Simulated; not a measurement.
# ScInNi2, r2SCAN: a self-consistent calculation at fixed positions

Program: an electronic-structure code (development build), plane waves with its own PAW datasets. The cell is a known structure type with other elements put in, at an estimated volume. It was generated, and needn't be a real material.

## Input

Lengths are in Å, energies in eV and positions fractional. Keys for the starting density, mixing and convergence are left out.

```yaml
crystal:
  lattice:
    - [0.0, 3.16876, 3.16876]
    - [3.16876, 0.0, 3.16876]
    - [3.16876, 3.16876, 0.0]
  atoms:
    - { symbol: Sc, position: [0.5, 0.5, 0.5] }
    - { symbol: In, position: [0.0, 0.0, 0.0] }
    - { symbol: Ni, position: [0.25, 0.25, 0.25] }
    - { symbol: Ni, position: [0.75, 0.75, 0.75] }
kpoints:
  mp_grid: { grid: [5, 5, 5], shift: [0.0, 0.0, 0.0] }
magnetization:
  spin_polarized: false
scf:
  occupations: { method: fermi_dirac }
  lower_state_search: "off"
hamiltonian:
  pseudopotentials: { kind: paw }
  xc: r2scan
basis:
  ecutwfc: 500
```

## Result

- Free energy: -19444.7947 eV per cell, -4861.1987 eV per atom (its zero depends on the PAW datasets)
- Energy extrapolated to zero smearing: -19444.7465 eV per cell
- Valence electrons: 60
- k-points at the start of the run: 10
- Spin: not polarised

Electrons near each atom are the smooth valence density's integral over a sphere (radii in Å: Sc 1.40, In 1.40, Ni 1.38). The spheres may overlap, only waves up to 11 Å⁻¹ are summed, and the values aren't ionic charges.

| Atom | Electrons |
|---|---|
| Sc 1 | 9.59 |
| In 2 | 11.65 |
| Ni 3 | 17.64 |
| Ni 4 | 17.64 |

Long-wave Fourier components of the smooth valence density, as its integral over the cell times exp(-iG·r), in electrons:

| h k l | d, Å | Re | Im |
|---|---|---|---|
| 0 0 1 | 3.659 | 1.52 | 0.00 |
| 0 1 0 | 3.659 | 1.52 | 0.00 |
| 1 0 0 | 3.659 | 1.52 | 0.00 |
| 1 1 1 | 3.659 | 1.52 | 0.00 |
| 0 1 1 | 3.169 | -13.5 | 0.00 |
| 1 0 1 | 3.169 | -13.5 | 0.00 |
| 1 1 0 | 3.169 | -13.5 | 0.00 |
| 1 2 1 | 2.241 | 33.1 | 0.00 |
| 2 1 1 | 2.241 | 33.1 | 0.00 |
| 0 1 -1 | 2.241 | 33.1 | 0.00 |
| 1 0 -1 | 2.241 | 33.1 | 0.00 |
| 1 1 2 | 2.241 | 33.1 | 0.00 |
| 1 -1 0 | 2.241 | 33.1 | 0.00 |
| 0 1 2 | 1.911 | 0.62 | 0.00 |

This state isn't known to be the ground state.
